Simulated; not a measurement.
# F2Ba2O2Pd, PBE: a self-consistent calculation at fixed positions

Program: an electronic-structure code (development build), plane waves with its own PAW datasets. The cell is strained, with displaced atoms. It was generated, and needn't be a real material.

## Input

Lengths are in Å, energies in eV and positions fractional. Keys for the starting density, mixing and convergence are left out.

```yaml
crystal:
  lattice:
    - [-0.008166, 4.208012, 0.053144]
    - [4.125903, -0.008166, -0.014695]
    - [2.083797, 2.009766, -6.960461]
  atoms:
    - { symbol: F, position: [0.798099, 0.205791, 0.477544] }
    - { symbol: F, position: [0.260006, 0.739848, 0.506465] }
    - { symbol: Ba, position: [0.418259, 0.373636, 0.260965] }
    - { symbol: Ba, position: [0.65211, 0.645408, 0.743662] }
    - { symbol: O, position: [0.507212, 0.994456, 0.969959] }
    - { symbol: O, position: [0.963586, 0.484262, 0.002226] }
    - { symbol: Pd, position: [0.033639, 0.999232, 0.986495] }
kpoints:
  mp_grid: { grid: [5, 5, 3], shift: [0.5, 0.0, 0.5] }
magnetization:
  spin_polarized: false
scf:
  occupations: { method: fermi_dirac }
  lower_state_search: "off"
hamiltonian:
  pseudopotentials: { kind: paw }
  xc: pbe
basis:
  ecutwfc: 420
```

## Result

- Free energy: -21630.2465 eV per cell, -3090.0352 eV per atom (its zero depends on the PAW datasets)
- Energy extrapolated to zero smearing: -21630.2196 eV per cell
- Valence electrons: 64
- k-points at the start of the run: 38
- Spin: not polarised

Electrons near each atom are the smooth valence density's integral over a sphere (radii in Å: F 0.96, Ba 1.40, O 0.95, Pd 1.40). The spheres may overlap, only waves up to 11 Å⁻¹ are summed, and the values aren't ionic charges.

| Atom | Electrons |
|---|---|
| F 1 | 6.71 |
| F 2 | 6.70 |
| Ba 3 | 7.42 |
| Ba 4 | 7.46 |
| O 5 | 5.65 |
| O 6 | 5.63 |
| Pd 7 | 17.41 |

Long-wave Fourier components of the smooth valence density, as the integral over the cell of the density times exp(-iG·r), in electrons:

| h k l | d, Å | Re | Im |
|---|---|---|---|
| 0 0 1 | 6.978 | 13.4 | 1.75 |
| 1 0 0 | 4.057 | 7.15 | 0.00 |
| 1 0 1 | 4.000 | 6.76 | 0.18 |
| 0 1 1 | 3.964 | 3.68 | 1.95 |
| 0 1 0 | 3.949 | 8.18 | 0.38 |
| 0 0 2 | 3.489 | 24.9 | 5.25 |
| 1 0 -1 | 3.161 | 14.4 | -1.82 |
| 0 1 2 | 3.098 | 19.8 | 3.99 |
| 1 0 2 | 3.081 | 16.9 | -2.48 |
| 0 1 -1 | 3.076 | 17.2 | -2.43 |
| 1 -1 0 | 2.951 | -1.14 | -0.05 |
| 1 1 1 | 2.940 | -1.81 | -5.94 |
| 1 -1 -1 | 2.741 | 11.6 | -6.70 |
| 1 1 0 | 2.722 | 12.7 | -3.64 |

This state isn't known to be the ground state.
